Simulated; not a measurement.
# CsZn4As3, PBE: a self-consistent calculation at fixed positions

Program: an electronic-structure code (development build), plane waves with its own PAW datasets. The cell is a slab in vacuum. It was generated, and needn't be a real material.

## Input

Lengths are in Å, energies in eV and positions fractional. Keys for the starting density, mixing and convergence are left out.

```yaml
crystal:
  lattice:
    - [5.925388, 0.0, 0.0]
    - [0.277994, -10.468828, 0.0]
    - [0.0, 0.0, 10.729236]
  atoms:
    - { symbol: Cs, position: [0.114846, 0.503828, 0.069339] }
    - { symbol: Zn, position: [0.878936, 0.16163, 0.214449] }
    - { symbol: Zn, position: [0.383984, 0.148182, 0.21549] }
    - { symbol: Zn, position: [0.879528, 0.844246, 0.212761] }
    - { symbol: Zn, position: [0.379352, 0.843579, 0.214127] }
    - { symbol: As, position: [0.627661, 0.284949, 0.07499] }
    - { symbol: As, position: [0.633993, 0.722951, 0.067821] }
    - { symbol: As, position: [0.12414, 0.00544, 0.067959] }
kpoints:
  mp_grid: { grid: [3, 2, 1], shift: [0.5, 0.0, 0.0] }
magnetization:
  spin_polarized: false
scf:
  occupations: { method: fermi_dirac }
  lower_state_search: "off"
hamiltonian:
  pseudopotentials: { kind: paw }
  xc: pbe
basis:
  ecutwfc: 420
```

## Result

- Free energy: -33511.6959 eV per cell, -4188.9620 eV per atom (its zero depends on the PAW datasets)
- Energy extrapolated to zero smearing: -33511.6034 eV per cell
- Valence electrons: 102
- k-points at the start of the run: 4
- Spin: not polarised

Electrons near each atom are the smooth valence density's integral over a sphere (radii in Å: Cs 1.40, Zn 1.40, As 1.40). The spheres may overlap, only waves up to 11 Å⁻¹ are summed, and the values aren't ionic charges.

| Atom | Electrons |
|---|---|
| Cs 1 | 6.69 |
| Zn 2 | 11.03 |
| Zn 3 | 10.99 |
| Zn 4 | 10.99 |
| Zn 5 | 11.00 |
| As 6 | 13.84 |
| As 7 | 13.85 |
| As 8 | 13.75 |

Long-wave Fourier components of the smooth valence density, as its integral over the cell times exp(-iG·r), in electrons:

| h k l | d, Å | Re | Im |
|---|---|---|---|
| 0 0 1 | 10.729 | 57.1 | -67.1 |
| 0 1 0 | 10.469 | 26.7 | -0.05 |
| 0 1 1 | 7.493 | 6.35 | -24.2 |
| 0 1 -1 | 7.493 | 7.45 | 24.8 |
| 1 0 0 | 5.923 | -4.33 | 6.42 |
| 0 0 2 | 5.365 | -8.99 | -53.5 |
| 0 2 0 | 5.234 | -20.7 | -0.02 |
| 1 1 0 | 5.215 | 7.50 | -9.33 |
| 1 0 1 | 5.186 | -0.46 | 7.81 |
| 1 0 -1 | 5.186 | -6.60 | 3.29 |
| 1 -1 0 | 5.098 | 7.67 | -9.11 |
| 0 1 2 | 4.774 | -19.3 | -10.4 |
| 0 1 -2 | 4.774 | -18.3 | 12.1 |
| 0 2 1 | 4.704 | -7.83 | 17.4 |

This state isn't known to be the ground state.
